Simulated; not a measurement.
# Pb3Ca, PBE: a self-consistent calculation at fixed positions

Program: an electronic-structure code (development build), plane waves with its own PAW datasets. The cell is a crystal's, with a point defect. It was generated, and needn't be a real material.

## Input

Lengths are in Å, energies in eV and positions fractional. Keys for the starting density, mixing and convergence are left out.

```yaml
crystal:
  lattice:
    - [4.942465, -0.143558, -0.082164]
    - [-0.143558, 4.862939, -0.042945]
    - [-0.082164, -0.042945, 4.983259]
  atoms:
    - { symbol: Pb, position: [0.019696, 0.063053, 0.01305] }
    - { symbol: Pb, position: [0.984559, 0.450605, 0.503145] }
    - { symbol: Pb, position: [0.505773, 0.981552, 0.46675] }
    - { symbol: Ca, position: [0.458671, 0.510958, 0.963679] }
kpoints:
  mp_grid: { grid: [4, 4, 4], shift: [0.0, 0.5, 0.5] }
magnetization:
  spin_polarized: false
scf:
  occupations: { method: fermi_dirac, width: 0.0135 }
  lower_state_search: "off"
hamiltonian:
  pseudopotentials: { kind: paw }
  xc: pbe
basis:
  ecutwfc: 420
```

## Result

- Free energy: -37536.9918 eV per cell, -9384.2480 eV per atom (its zero depends on the PAW datasets)
- Energy extrapolated to zero smearing: -37536.9915 eV per cell
- Valence electrons: 52
- k-points at the start of the run: 32
- Spin: not polarised

Electrons near each atom are the smooth valence density's integral over a sphere (radii in Å: Pb 1.40, Ca 1.40). The spheres may overlap, only waves up to 11 Å⁻¹ are summed, and the values aren't ionic charges.

| Atom | Electrons |
|---|---|
| Pb 1 | 12.07 |
| Pb 2 | 12.05 |
| Pb 3 | 12.03 |
| Ca 4 | 8.44 |

Long-wave Fourier components of the smooth valence density, as its integral over the cell times exp(-iG·r), in electrons:

| h k l | d, Å | Re | Im |
|---|---|---|---|
| 0 0 1 | 4.981 | -3.18 | -1.18 |
| 1 0 0 | 4.934 | 3.29 | -1.88 |
| 0 1 0 | 4.856 | 2.76 | -5.64 |
| 1 -1 0 | 3.568 | -2.82 | 7.61 |
| 1 0 -1 | 3.566 | 2.26 | -3.74 |
| 0 1 -1 | 3.510 | 1.85 | 2.77 |
| 1 0 1 | 3.447 | 2.84 | -3.84 |
| 0 1 1 | 3.445 | 1.63 | -5.19 |
| 1 1 0 | 3.363 | -2.84 | -6.92 |
| 1 -1 -1 | 2.915 | 26.1 | -0.88 |
| 1 -1 1 | 2.886 | 25.7 | 2.97 |
| 1 1 -1 | 2.835 | 25.0 | -1.17 |
| 1 1 1 | 2.742 | 22.9 | 2.74 |
| 0 0 2 | 2.490 | 21.5 | 3.26 |

This state isn't known to be the ground state.
